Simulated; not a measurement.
# BaAg2S2, PBE: a self-consistent calculation at fixed positions

Program: an electronic-structure code (development build), plane waves with its own PAW datasets. The cell is strained, with displaced atoms. It was generated, and needn't be a real material.

## Input

Lengths are in Å, energies in eV and positions fractional. Keys for the starting density, mixing and convergence are left out.

```yaml
crystal:
  lattice:
    - [4.321176, -0.046233, -0.035377]
    - [-2.200627, 3.744404, 0.046902]
    - [-0.058026, 0.055329, 7.094246]
  atoms:
    - { symbol: Ba, position: [0.0029, 0.032152, 0.005703] }
    - { symbol: Ag, position: [0.337762, 0.687248, 0.596538] }
    - { symbol: Ag, position: [0.767123, 0.391639, 0.383721] }
    - { symbol: S, position: [0.330553, 0.63933, 0.246373] }
    - { symbol: S, position: [0.665913, 0.338251, 0.744705] }
kpoints:
  mp_grid: { grid: [5, 5, 3], shift: [0.5, 0.0, 0.0] }
magnetization:
  spin_polarized: false
scf:
  occupations: { method: fermi_dirac, width: 0.0583 }
  lower_state_search: "off"
hamiltonian:
  pseudopotentials: { kind: paw }
  xc: pbe
basis:
  ecutwfc: 420
```

## Result

- Free energy: -22938.6909 eV per cell, -4587.7382 eV per atom (its zero depends on the PAW datasets)
- Energy extrapolated to zero smearing: -22938.6909 eV per cell
- Valence electrons: 60
- k-points at the start of the run: 38
- Spin: not polarised

Electrons near each atom are the smooth valence density's integral over a sphere (radii in Å: Ba 1.40, Ag 1.40, S 1.32). The spheres may overlap, only waves up to 11 Å⁻¹ are summed, and the values aren't ionic charges.

| Atom | Electrons |
|---|---|
| Ba 1 | 7.44 |
| Ag 2 | 18.09 |
| Ag 3 | 18.17 |
| S 4 | 5.49 |
| S 5 | 5.35 |

Long-wave Fourier components of the smooth valence density, as the integral over the cell of the density times exp(-iG·r), in electrons:

| h k l | d, Å | Re | Im |
|---|---|---|---|
| 0 0 1 | 7.093 | -19.5 | -1.97 |
| 1 -1 0 | 3.771 | -17.0 | 2.63 |
| 0 1 0 | 3.720 | -16.2 | 2.97 |
| 1 0 0 | 3.702 | -4.71 | 1.90 |
| 0 0 2 | 3.546 | 4.11 | 0.07 |
| 1 -1 -1 | 3.360 | 24.7 | -2.43 |
| 0 1 1 | 3.316 | 8.26 | -0.35 |
| 1 -1 1 | 3.300 | 10.7 | 0.38 |
| 1 0 -1 | 3.290 | -1.39 | 4.43 |
| 0 1 -1 | 3.274 | 23.6 | -8.79 |
| 1 0 1 | 3.274 | 18.7 | -5.92 |
| 1 -1 -2 | 2.612 | -15.6 | 4.58 |
| 0 1 2 | 2.587 | 19.0 | -2.11 |
| 1 0 -2 | 2.569 | 22.5 | -8.74 |

This state isn't known to be the ground state.
